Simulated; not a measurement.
# La2Ge2Mg2, PBEsol with spin-orbit coupling: a self-consistent calculation at fixed positions

Program: an electronic-structure code (development build), plane waves with its own PAW datasets. The cell is a known structure type with other elements put in, then strained and with its atoms displaced. It was generated, and needn't be a real material.

## Input

Lengths are in Å, energies in eV and positions fractional. Keys for the starting density, mixing and convergence are left out.

```yaml
crystal:
  lattice:
    - [4.571132, 0.0056, 0.00255]
    - [0.0056, 4.437716, -0.013569]
    - [0.004208, -0.022394, 7.29544]
  atoms:
    - { symbol: La, position: [0.751335, 0.244228, 0.497142] }
    - { symbol: La, position: [0.252939, 0.767044, 0.484776] }
    - { symbol: Ge, position: [0.232284, 0.267706, 0.760928] }
    - { symbol: Ge, position: [0.775831, 0.733506, 0.240866] }
    - { symbol: Mg, position: [0.295355, 0.265787, 0.183062] }
    - { symbol: Mg, position: [0.773941, 0.757431, 0.859558] }
kpoints:
  mp_grid: { grid: [4, 4, 3], shift: [0.0, 0.5, 0.5] }
magnetization:
  noncollinear: true
  spin_orbit: true
scf:
  occupations: { method: fermi_dirac, width: 0.0114 }
hamiltonian:
  pseudopotentials: { kind: paw_fr }
  xc: pbesol
basis:
  ecutwfc: 420
```

## Result

- Free energy: -24664.9130 eV per cell, -4110.8188 eV per atom (its zero depends on the PAW datasets)
- Energy extrapolated to zero smearing: -24664.9125 eV per cell
- Valence electrons: 70
- k-points at the start of the run: 24
- Spin: spinor wavefunctions, with every site's spin moment under 0.01 μB

Electrons near each atom are the smooth valence density's integral over a sphere (radii in Å: La 1.40, Ge 1.40, Mg 1.40). The spheres may overlap, only waves up to 11 Å⁻¹ are summed, and the values aren't ionic charges.

| Atom | Electrons |
|---|---|
| La 1 | 8.51 |
| La 2 | 8.52 |
| Ge 3 | 12.91 |
| Ge 4 | 13.07 |
| Mg 5 | 8.88 |
| Mg 6 | 8.75 |

Long-wave Fourier components of the smooth valence density, as its integral over the cell times exp(-iG·r), in electrons:

| h k l | d, Å | Re | Im |
|---|---|---|---|
| 0 0 1 | 7.295 | -6.87 | -2.36 |
| 1 0 0 | 4.571 | 2.06 | 0.13 |
| 0 1 0 | 4.438 | -1.96 | -0.01 |
| 1 0 1 | 3.876 | 8.65 | 4.11 |
| 1 0 -1 | 3.872 | -8.46 | -0.66 |
| 0 1 -1 | 3.802 | -10.2 | 0.89 |
| 0 1 1 | 3.781 | 8.04 | 2.58 |
| 0 0 2 | 3.648 | -17.3 | 3.33 |
| 1 1 0 | 3.188 | -25.1 | 4.30 |
| 1 -1 0 | 3.180 | 25.0 | -2.72 |
| 1 1 -1 | 2.925 | -17.5 | 2.08 |
| 1 -1 1 | 2.921 | 10.6 | -1.23 |
| 1 1 1 | 2.917 | -13.7 | 2.53 |
| 1 -1 -1 | 2.910 | 21.0 | -0.38 |

This state isn't known to be the ground state.
